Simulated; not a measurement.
# Ge2Te2Zr2, PBE: a self-consistent calculation at fixed positions

Program: an electronic-structure code (development build), plane waves with its own PAW datasets. The cell is strained, with displaced atoms. It was generated, and needn't be a real material.

## Input

Lengths are in Å, energies in eV and positions fractional. Keys for the starting density, mixing and convergence are left out.

```yaml
crystal:
  lattice:
    - [3.788605, 0.005847, 0.008697]
    - [0.005847, 3.808341, -0.010634]
    - [0.019344, -0.023654, 8.371897]
  atoms:
    - { symbol: Ge, position: [0.001453, 0.971855, 0.003999] }
    - { symbol: Ge, position: [0.474631, 0.516678, 0.013873] }
    - { symbol: Te, position: [0.96978, 0.513754, 0.614598] }
    - { symbol: Te, position: [0.438068, 0.067228, 0.37506] }
    - { symbol: Zr, position: [0.932927, 0.493961, 0.256362] }
    - { symbol: Zr, position: [0.466731, 0.074234, 0.737865] }
kpoints:
  mp_grid: { grid: [5, 5, 2], shift: [0.0, 0.5, 0.5] }
magnetization:
  spin_polarized: false
scf:
  occupations: { method: gaussian, width: 0.0204 }
  lower_state_search: "off"
hamiltonian:
  pseudopotentials: { kind: paw }
  xc: pbe
basis:
  ecutwfc: 420
```

## Result

- Free energy: -30920.9862 eV per cell, -5153.4977 eV per atom (its zero depends on the PAW datasets)
- Energy extrapolated to zero smearing: -30920.9862 eV per cell
- Valence electrons: 84
- k-points at the start of the run: 25
- Spin: not polarised

Electrons near each atom are the smooth valence density's integral over a sphere (radii in Å: Ge 1.40, Te 1.40, Zr 1.40). The spheres may overlap, only waves up to 11 Å⁻¹ are summed, and the values aren't ionic charges.

| Atom | Electrons |
|---|---|
| Ge 1 | 13.11 |
| Ge 2 | 13.15 |
| Te 3 | 14.40 |
| Te 4 | 14.40 |
| Zr 5 | 10.28 |
| Zr 6 | 10.13 |

Long-wave Fourier components of the smooth valence density, as its integral over the cell times exp(-iG·r), in electrons:

| h k l | d, Å | Re | Im |
|---|---|---|---|
| 0 0 1 | 8.372 | 3.63 | -2.21 |
| 0 0 2 | 4.186 | 7.99 | -3.01 |
| 0 1 0 | 3.808 | -1.89 | -4.29 |
| 1 0 0 | 3.789 | 0.31 | -2.43 |
| 0 1 -1 | 3.474 | 1.50 | 5.57 |
| 0 1 1 | 3.459 | 0.13 | 5.51 |
| 1 0 1 | 3.458 | -0.46 | 0.92 |
| 1 0 -1 | 3.446 | -0.42 | -1.75 |
| 0 1 -2 | 2.825 | -4.80 | -11.5 |
| 1 0 2 | 2.815 | 6.11 | -17.0 |
| 0 1 2 | 2.809 | 3.86 | 22.2 |
| 1 0 -2 | 2.803 | -2.77 | 12.0 |
| 0 0 3 | 2.791 | 31.0 | -1.87 |
| 1 1 0 | 2.690 | -8.53 | 0.43 |

This state isn't known to be the ground state.
